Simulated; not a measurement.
# IrNb3Y, HSE06: a self-consistent calculation at fixed positions

Program: an electronic-structure code (development build), plane waves with its own PAW datasets. The cell is a known structure type with other elements put in, at an estimated volume. It was generated, and needn't be a real material.

## Input

Lengths are in Å, energies in eV and positions fractional. Keys for the starting density, mixing and convergence are left out.

```yaml
crystal:
  lattice:
    - [0.0, 4.280641, 0.0]
    - [4.280641, 0.0, 0.0]
    - [2.14032, 2.14032, -4.917439]
  atoms:
    - { symbol: Ir, position: [0.0, 0.0, 0.0], spin: 1.0 }
    - { symbol: Nb, position: [0.7599, 0.7599, 0.4802], spin: 1.0 }
    - { symbol: Nb, position: [0.6088, 0.1088, 0.7824], spin: 1.0 }
    - { symbol: Nb, position: [0.1088, 0.6088, 0.7824], spin: 1.0 }
    - { symbol: "Y", position: [0.3455, 0.3455, 0.309] }
kpoints:
  mp_grid: { grid: [3, 3, 2], shift: [0, 0, 0] }
magnetization:
  spin_polarized: true
scf:
  occupations: { method: fermi_dirac, width: 0.1077 }
hamiltonian:
  pseudopotentials: { kind: paw }
  xc: hse06
basis:
  ecutwfc: 420
```

## Result

The hybrid ran on the mesh above. Its free energy and density were then corrected to a 5×5×4 mesh, by adding the change that a PBE run showed between the two meshes.

- Free energy: -29449.3375 eV per cell, -5889.8675 eV per atom (its zero depends on the PAW datasets)
- Valence electrons: 67
- k-points at the start of the run: 8
- Spin: collinear, with every site's spin moment under 0.01 μB

Electrons near each atom are the smooth valence density's integral over a sphere (radii in Å: Ir 1.40, Nb 1.40, Y 1.40). The spheres may overlap, only waves up to 11 Å⁻¹ are summed, and the values aren't ionic charges.

| Atom | Electrons |
|---|---|
| Ir 1 | 16.88 |
| Nb 2 | 12.03 |
| Nb 3 | 11.99 |
| Nb 4 | 11.99 |
| Y 5 | 8.94 |

Long-wave Fourier components of the smooth valence density, as its integral over the cell times exp(-iG·r), in electrons:

| h k l | d, Å | Re | Im |
|---|---|---|---|
| 0 0 1 | 4.917 | 4.87 | 11.0 |
| 0 1 0 | 3.925 | 9.03 | 3.12 |
| 0 1 1 | 3.925 | 9.03 | -3.12 |
| 1 0 0 | 3.925 | 9.03 | 3.12 |
| 1 0 1 | 3.925 | 9.03 | -3.12 |
| 1 1 1 | 3.027 | 8.45 | 0.00 |
| 1 -1 0 | 3.027 | 8.44 | 0.00 |
| 0 1 2 | 2.603 | 11.8 | 6.66 |
| 0 1 -1 | 2.603 | 11.8 | -6.65 |
| 1 0 2 | 2.603 | 11.8 | 6.66 |
| 1 0 -1 | 2.603 | 11.8 | -6.65 |
| 1 1 2 | 2.578 | -0.96 | -15.7 |
| 1 -1 1 | 2.578 | -0.97 | -15.7 |
| 1 -1 -1 | 2.578 | -0.97 | 15.7 |

This state isn't known to be the ground state.
